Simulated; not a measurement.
# Se8Hg2Sn2Ag4, r2SCAN: a self-consistent calculation at fixed positions

Program: an electronic-structure code (development build), plane waves with its own PAW datasets. The cell is a slab in vacuum. It was generated, and needn't be a real material.

## Input

Lengths are in Å, energies in eV and positions fractional. Keys for the starting density, mixing and convergence are left out.

```yaml
crystal:
  lattice:
    - [7.497646, 0.0, 0.0]
    - [0.224419, 6.926179, 0.0]
    - [0.0, 0.0, 16.773381]
  atoms:
    - { symbol: Se, position: [0.648024, 0.199923, 0.319388] }
    - { symbol: Se, position: [0.36954, 0.629369, 0.054132] }
    - { symbol: Hg, position: [0.653877, 0.561141, 0.321859] }
    - { symbol: Hg, position: [0.383045, 0.04742, 0.055384] }
    - { symbol: Se, position: [0.214353, 0.176829, 0.463705] }
    - { symbol: Se, position: [0.884298, 0.676664, 0.442698] }
    - { symbol: Se, position: [0.16772, 0.137501, 0.1814] }
    - { symbol: Se, position: [0.823142, 0.654403, 0.187071] }
    - { symbol: Sn, position: [0.37783, 0.04802, 0.32815] }
    - { symbol: Sn, position: [0.67967, 0.522676, 0.056282] }
    - { symbol: Ag, position: [0.227904, 0.554763, 0.44401] }
    - { symbol: Ag, position: [0.870714, 0.069631, 0.445478] }
    - { symbol: Ag, position: [0.15768, 0.513378, 0.1932] }
    - { symbol: Ag, position: [0.833196, 0.046336, 0.195623] }
    - { symbol: Se, position: [0.343195, 0.700902, 0.323026] }
    - { symbol: Se, position: [0.701176, 0.16257, 0.069083] }
kpoints:
  mp_grid: { grid: [3, 3, 1], shift: [0.0, 0.0, 0.0] }
magnetization:
  spin_polarized: false
scf:
  occupations: { method: methfessel_paxton, width: 0.0113 }
  lower_state_search: "off"
hamiltonian:
  pseudopotentials: { kind: paw }
  xc: r2scan
basis:
  ecutwfc: 500
```

## Result

- Free energy: -113972.6744 eV per cell, -7123.2921 eV per atom (its zero depends on the PAW datasets)
- Energy extrapolated to zero smearing: -113972.6744 eV per cell
- Valence electrons: 272
- k-points at the start of the run: 5
- Spin: not polarised

Electrons near each atom are the smooth valence density's integral over a sphere (radii in Å: Se 1.40, Hg 1.40, Sn 1.40, Ag 1.40). The spheres may overlap, only waves up to 11 Å⁻¹ are summed, and the values aren't ionic charges.

| Atom | Electrons |
|---|---|
| Se 1 | 15.25 |
| Se 2 | 14.98 |
| Hg 3 | 18.66 |
| Hg 4 | 18.48 |
| Se 5 | 14.90 |
| Se 6 | 14.85 |
| Se 7 | 14.96 |
| Se 8 | 15.01 |
| Sn 9 | 12.30 |
| Sn 10 | 12.27 |
| Ag 11 | 18.03 |
| Ag 12 | 17.87 |
| Ag 13 | 17.94 |
| Ag 14 | 18.07 |
| Se 15 | 15.22 |
| Se 16 | 15.11 |

Long-wave Fourier components of the smooth valence density, as its integral over the cell times exp(-iG·r), in electrons:

| h k l | d, Å | Re | Im |
|---|---|---|---|
| 0 0 1 | 16.773 | -8.13 | -167 |
| 0 0 2 | 8.387 | 12.6 | 1.76 |
| 1 0 0 | 7.494 | -8.55 | -0.09 |
| 0 1 0 | 6.926 | -2.39 | -6.27 |
| 1 0 1 | 6.842 | -23.1 | 12.8 |
| 1 0 -1 | 6.842 | -37.5 | 3.77 |
| 0 1 1 | 6.402 | 3.46 | -1.55 |
| 0 1 -1 | 6.402 | 5.88 | -9.14 |
| 0 0 3 | 5.591 | -9.12 | -63.9 |
| 1 0 2 | 5.588 | -1.96 | -25.0 |
| 1 0 -2 | 5.588 | -5.81 | -4.51 |
| 0 1 2 | 5.340 | -6.24 | -14.0 |
| 0 1 -2 | 5.340 | 16.4 | 2.94 |
| 1 1 0 | 5.170 | 6.57 | 7.96 |

This state isn't known to be the ground state.
